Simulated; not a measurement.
# La3Tl, r2SCAN: a self-consistent calculation at fixed positions

Program: an electronic-structure code (development build), plane waves with its own PAW datasets. The cell is a known structure type with other elements put in, at an estimated volume. It was generated, and needn't be a real material.

## Input

Lengths are in Å, energies in eV and positions fractional. Keys for the starting density, mixing and convergence are left out.

```yaml
crystal:
  lattice:
    - [5.22789, 0.0, 0.0]
    - [0.0, 5.22789, 0.0]
    - [0.0, 0.0, 5.22789]
  atoms:
    - { symbol: La, position: [0.0, 0.5, 0.5] }
    - { symbol: La, position: [0.5, 0.0, 0.5] }
    - { symbol: La, position: [0.5, 0.5, 0.0] }
    - { symbol: Tl, position: [0.0, 0.0, 0.0] }
kpoints:
  mp_grid: { grid: [4, 4, 4], shift: [0.0, 0.0, 0.0] }
magnetization:
  spin_polarized: false
scf:
  occupations: { method: fermi_dirac }
  lower_state_search: "off"
hamiltonian:
  pseudopotentials: { kind: paw }
  xc: r2scan
basis:
  ecutwfc: 500
```

## Result

- Free energy: -30253.8000 eV per cell, -7563.4500 eV per atom (its zero depends on the PAW datasets)
- Energy extrapolated to zero smearing: -30253.6865 eV per cell
- Valence electrons: 46
- k-points at the start of the run: 10
- Spin: not polarised

Electrons near each atom are the smooth valence density's integral over a sphere (radii in Å: La 1.40, Tl 1.40). The spheres may overlap, only waves up to 11 Å⁻¹ are summed, and the values aren't ionic charges.

| Atom | Electrons |
|---|---|
| La 1 | 8.22 |
| La 2 | 8.22 |
| La 3 | 8.22 |
| Tl 4 | 11.32 |

Long-wave Fourier components of the smooth valence density, as its integral over the cell times exp(-iG·r), in electrons:

| h k l | d, Å | Re | Im |
|---|---|---|---|
| 0 0 1 | 5.228 | 2.91 | 0.00 |
| 0 1 0 | 5.228 | 2.91 | 0.00 |
| 1 0 0 | 5.228 | 2.91 | 0.00 |
| 0 1 1 | 3.697 | 3.19 | 0.00 |
| 0 1 -1 | 3.697 | 3.19 | 0.00 |
| 1 0 1 | 3.697 | 3.19 | 0.00 |
| 1 0 -1 | 3.697 | 3.19 | 0.00 |
| 1 1 0 | 3.697 | 3.19 | 0.00 |
| 1 -1 0 | 3.697 | 3.19 | 0.00 |
| 1 1 1 | 3.018 | 18.8 | 0.00 |
| 1 1 -1 | 3.018 | 18.8 | 0.00 |
| 1 -1 1 | 3.018 | 18.8 | 0.00 |
| 1 -1 -1 | 3.018 | 18.8 | 0.00 |
| 0 0 2 | 2.614 | 14.9 | 0.00 |

This state isn't known to be the ground state.
